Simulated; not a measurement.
# VYb, PBE: a self-consistent calculation at fixed positions

Program: an electronic-structure code (development build), plane waves with its own PAW datasets. The cell is a known structure type with other elements put in, then strained and with its atoms displaced. It was generated, and needn't be a real material.

## Input

Lengths are in Å, energies in eV and positions fractional. Keys for the starting density, mixing and convergence are left out.

```yaml
crystal:
  lattice:
    - [3.232661, -0.013379, 0.015812]
    - [-0.013379, 3.235582, -0.003533]
    - [0.015812, -0.003533, 3.271451]
  atoms:
    - { symbol: V, position: [0.518169, 0.505899, 0.507427] }
    - { symbol: Yb, position: [0.0164, 0.953827, 0.967603] }
kpoints:
  mp_grid: { grid: [6, 6, 6], shift: [0.0, 0.0, 0.5] }
magnetization:
  spin_polarized: false
scf:
  occupations: { method: fermi_dirac }
  lower_state_search: "off"
hamiltonian:
  pseudopotentials: { kind: paw }
  xc: pbe
basis:
  ecutwfc: 420
```

## Result

- Free energy: -16705.4246 eV per cell, -8352.7123 eV per atom (its zero depends on the PAW datasets)
- Energy extrapolated to zero smearing: -16705.3532 eV per cell
- Valence electrons: 37
- k-points at the start of the run: 108
- Spin: not polarised

Electrons near each atom are the smooth valence density's integral over a sphere (radii in Å: V 1.40, Yb 1.40). The spheres may overlap, only waves up to 11 Å⁻¹ are summed, and the values aren't ionic charges.

| Atom | Electrons |
|---|---|
| V 1 | 12.30 |
| Yb 2 | 22.54 |

Long-wave Fourier components of the smooth valence density, as its integral over the cell times exp(-iG·r), in electrons:

| h k l | d, Å | Re | Im |
|---|---|---|---|
| 0 0 1 | 3.271 | 8.04 | 3.91 |
| 0 1 0 | 3.236 | 7.63 | 5.24 |
| 1 0 0 | 3.232 | 8.31 | -0.76 |
| 1 0 1 | 2.311 | 20.0 | 0.29 |
| 0 1 -1 | 2.303 | 20.1 | 1.23 |
| 0 1 1 | 2.298 | 18.5 | 5.84 |
| 1 -1 0 | 2.296 | 19.0 | -5.67 |
| 1 0 -1 | 2.288 | 19.4 | -4.50 |
| 1 1 0 | 2.277 | 19.6 | 1.50 |
| 1 -1 1 | 1.887 | 5.61 | -1.43 |
| 1 1 1 | 1.874 | 5.01 | 5.21 |
| 1 -1 -1 | 1.872 | 3.83 | -6.00 |
| 1 1 -1 | 1.864 | 5.72 | 0.37 |
| 0 0 2 | 1.636 | 12.7 | 3.20 |

This state isn't known to be the ground state.
